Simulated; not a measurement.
# NiZn, HSE06: a self-consistent calculation at fixed positions

Program: an electronic-structure code (development build), plane waves with its own PAW datasets. The cell is strained, with displaced atoms. It was generated, and needn't be a real material.

## Input

Lengths are in Å, energies in eV and positions fractional. Keys for the starting density, mixing and convergence are left out.

```yaml
crystal:
  lattice:
    - [2.954653, -0.031203, 0.023155]
    - [-0.031203, 2.94208, 0.099038]
    - [0.023155, 0.099038, 2.917674]
  atoms:
    - { symbol: Ni, position: [0.972708, 0.013362, 0.001561] }
    - { symbol: Zn, position: [0.496471, 0.516956, 0.501423] }
kpoints:
  mp_grid: { grid: [4, 4, 4], shift: [0, 0, 0] }
magnetization:
  spin_polarized: false
scf:
  occupations: { method: fermi_dirac }
hamiltonian:
  pseudopotentials: { kind: paw }
  xc: hse06
basis:
  ecutwfc: 420
```

## Result

The hybrid ran on the mesh above. Its free energy and density were then corrected to a 6×6×6 mesh, by adding the change that a PBE run showed between the two meshes.

- Free energy: -9156.9581 eV per cell, -4578.4791 eV per atom (its zero depends on the PAW datasets)
- Valence electrons: 30
- k-points at the start of the run: 36
- Spin: not polarised

Electrons near each atom are the smooth valence density's integral over a sphere (radii in Å: Ni 1.38, Zn 1.40). The spheres may overlap, only waves up to 11 Å⁻¹ are summed, and the values aren't ionic charges.

| Atom | Electrons |
|---|---|
| Ni 1 | 17.76 |
| Zn 2 | 11.55 |

Long-wave Fourier components of the smooth valence density, as its integral over the cell times exp(-iG·r), in electrons:

| h k l | d, Å | Re | Im |
|---|---|---|---|
| 1 0 0 | 2.954 | 5.01 | 2.15 |
| 0 1 0 | 2.937 | 5.18 | -0.24 |
| 0 0 1 | 2.912 | 5.18 | -0.06 |
| 0 1 1 | 2.142 | 17.8 | -1.82 |
| 1 -1 0 | 2.106 | 17.2 | 3.63 |
| 1 0 1 | 2.092 | 17.4 | 1.85 |
| 1 1 0 | 2.060 | 17.3 | 0.39 |
| 1 0 -1 | 2.057 | 17.1 | 2.15 |
| 0 1 -1 | 2.001 | 16.9 | -1.40 |
| 1 -1 -1 | 1.737 | 3.34 | 1.66 |
| 1 1 1 | 1.731 | 3.60 | 1.25 |
| 1 -1 1 | 1.678 | 3.25 | 1.52 |
| 1 1 -1 | 1.637 | 3.34 | 1.25 |
| 2 0 0 | 1.477 | 12.1 | 2.82 |

This state isn't known to be the ground state.
